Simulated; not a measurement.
# Ba2Sb2Ag2, a composed functional: a self-consistent calculation at fixed positions

Program: an electronic-structure code (development build), plane waves with its own PAW datasets. The cell is a known structure type with other elements put in, at an estimated volume. It was generated, and needn't be a real material.

## Input

Lengths are in Å, energies in eV and positions fractional. Keys for the starting density, mixing and convergence are left out.

```yaml
crystal:
  lattice:
    - [2.34298, 4.05816, 0.0]
    - [-2.34298, 4.05816, 0.0]
    - [0.0, 0.0, 9.20099]
  atoms:
    - { symbol: Ba, position: [0.0, 0.0, 0.0] }
    - { symbol: Ba, position: [0.0, 0.0, 0.5] }
    - { symbol: Sb, position: [0.3333, 0.3334, 0.25] }
    - { symbol: Sb, position: [0.6666, 0.6667, 0.75] }
    - { symbol: Ag, position: [0.3333, 0.3334, 0.75] }
    - { symbol: Ag, position: [0.6666, 0.6667, 0.25] }
kpoints:
  mp_grid: { grid: [5, 5, 2], shift: [0.0, 0.0, 0.0] }
magnetization:
  spin_polarized: false
scf:
  occupations: { method: cold, width: 0.24 }
  lower_state_search: "off"
hamiltonian:
  pseudopotentials: { kind: paw }
  xc: { exchange: r2scan, correlation: pbesol }
basis:
  ecutwfc: 500
```

## Result

- Free energy: -40196.4242 eV per cell, -6699.4040 eV per atom (its zero depends on the PAW datasets)
- Energy extrapolated to zero smearing: -40196.4222 eV per cell
- Valence electrons: 88
- k-points at the start of the run: 18
- Spin: not polarised

Electrons near each atom are the smooth valence density's integral over a sphere (radii in Å: Ba 1.40, Sb 1.40, Ag 1.40). The spheres may overlap, only waves up to 11 Å⁻¹ are summed, and the values aren't ionic charges.

| Atom | Electrons |
|---|---|
| Ba 1 | 7.38 |
| Ba 2 | 7.38 |
| Sb 3 | 13.32 |
| Sb 4 | 13.32 |
| Ag 5 | 18.20 |
| Ag 6 | 18.20 |

Long-wave Fourier components of the smooth valence density, as its integral over the cell times exp(-iG·r), in electrons:

| h k l | d, Å | Re | Im |
|---|---|---|---|
| 0 0 2 | 4.601 | -43.3 | 0.00 |
| 0 1 0 | 4.058 | -15.6 | 0.01 |
| 1 0 0 | 4.058 | -15.6 | -0.01 |
| 1 1 0 | 4.058 | -15.6 | 0.00 |
| 0 1 1 | 3.713 | 6.76 | 0.00 |
| 0 1 -1 | 3.713 | -6.76 | 0.00 |
| 1 0 1 | 3.713 | 6.76 | 0.00 |
| 1 0 -1 | 3.713 | -6.76 | 0.00 |
| 1 1 1 | 3.713 | -6.76 | 0.00 |
| 1 1 -1 | 3.713 | 6.76 | 0.00 |
| 0 1 2 | 3.043 | 28.8 | -0.01 |
| 0 1 -2 | 3.043 | 28.8 | -0.01 |
| 1 0 2 | 3.043 | 28.8 | 0.01 |
| 1 0 -2 | 3.043 | 28.8 | 0.01 |

This state isn't known to be the ground state.
